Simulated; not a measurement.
# PtI4, a composed functional: a self-consistent calculation at fixed positions

Program: an electronic-structure code (development build), plane waves with its own PAW datasets. The cell is a known structure type with other elements put in, at an estimated volume, with no exact symmetry. It was generated, and needn't be a real material.

## Input

Lengths are in Å, energies in eV and positions fractional. Keys for the starting density, mixing and convergence are left out.

```yaml
crystal:
  lattice:
    - [6.00262692, 0.04841916, 0.3361068]
    - [0.04841916, 6.04496554, 0.11786971]
    - [0.3361068, 0.11786971, 6.15611888]
  atoms:
    - { symbol: Pt, position: [0.002053, 0.004081, 0.995682] }
    - { symbol: I, position: [0.244943, 0.237863, 0.272423] }
    - { symbol: I, position: [0.761007, 0.719209, 0.253726] }
    - { symbol: I, position: [0.2668, 0.763901, 0.724771] }
    - { symbol: I, position: [0.765117, 0.239713, 0.755725] }
kpoints:
  mp_grid: { grid: [3, 3, 3], shift: [0.5, 0.5, 0.0] }
magnetization:
  spin_polarized: false
scf:
  occupations: { method: fermi_dirac, width: 0.0109 }
  lower_state_search: "off"
hamiltonian:
  pseudopotentials: { kind: paw }
  xc: { exchange: { pbe: 0.85, rpbe: 0.15 }, correlation: lyp }
basis:
  ecutwfc: 420
```

## Result

- Free energy: -42550.7957 eV per cell, -8510.1591 eV per atom (its zero depends on the PAW datasets)
- Energy extrapolated to zero smearing: -42550.7942 eV per cell
- Valence electrons: 86
- k-points at the start of the run: 14
- Spin: not polarised

Electrons near each atom are the smooth valence density's integral over a sphere (radii in Å: Pt 1.40, I 1.40). The spheres may overlap, only waves up to 11 Å⁻¹ are summed, and the values aren't ionic charges.

| Atom | Electrons |
|---|---|
| Pt 1 | 16.82 |
| I 2 | 14.97 |
| I 3 | 14.99 |
| I 4 | 14.99 |
| I 5 | 15.02 |

Long-wave Fourier components of the smooth valence density, as its integral over the cell times exp(-iG·r), in electrons:

| h k l | d, Å | Re | Im |
|---|---|---|---|
| 0 0 1 | 6.125 | 11.5 | 0.35 |
| 0 1 0 | 6.041 | 16.2 | -0.65 |
| 1 0 0 | 5.975 | 16.9 | -0.24 |
| 1 0 1 | 4.533 | 14.1 | 2.86 |
| 0 1 1 | 4.383 | 13.6 | 2.50 |
| 1 1 0 | 4.276 | 13.5 | -6.31 |
| 0 1 -1 | 4.223 | 13.2 | -5.11 |
| 1 -1 0 | 4.221 | 13.3 | -1.41 |
| 1 0 -1 | 4.060 | 13.5 | 4.67 |
| 1 1 1 | 3.693 | 13.1 | 46.7 |
| 1 -1 1 | 3.562 | 6.41 | -44.5 |
| 1 -1 -1 | 3.395 | 16.9 | 43.6 |
| 1 1 -1 | 3.345 | 12.4 | -43.6 |
| 0 0 2 | 3.062 | -29.0 | 1.51 |

This state isn't known to be the ground state.
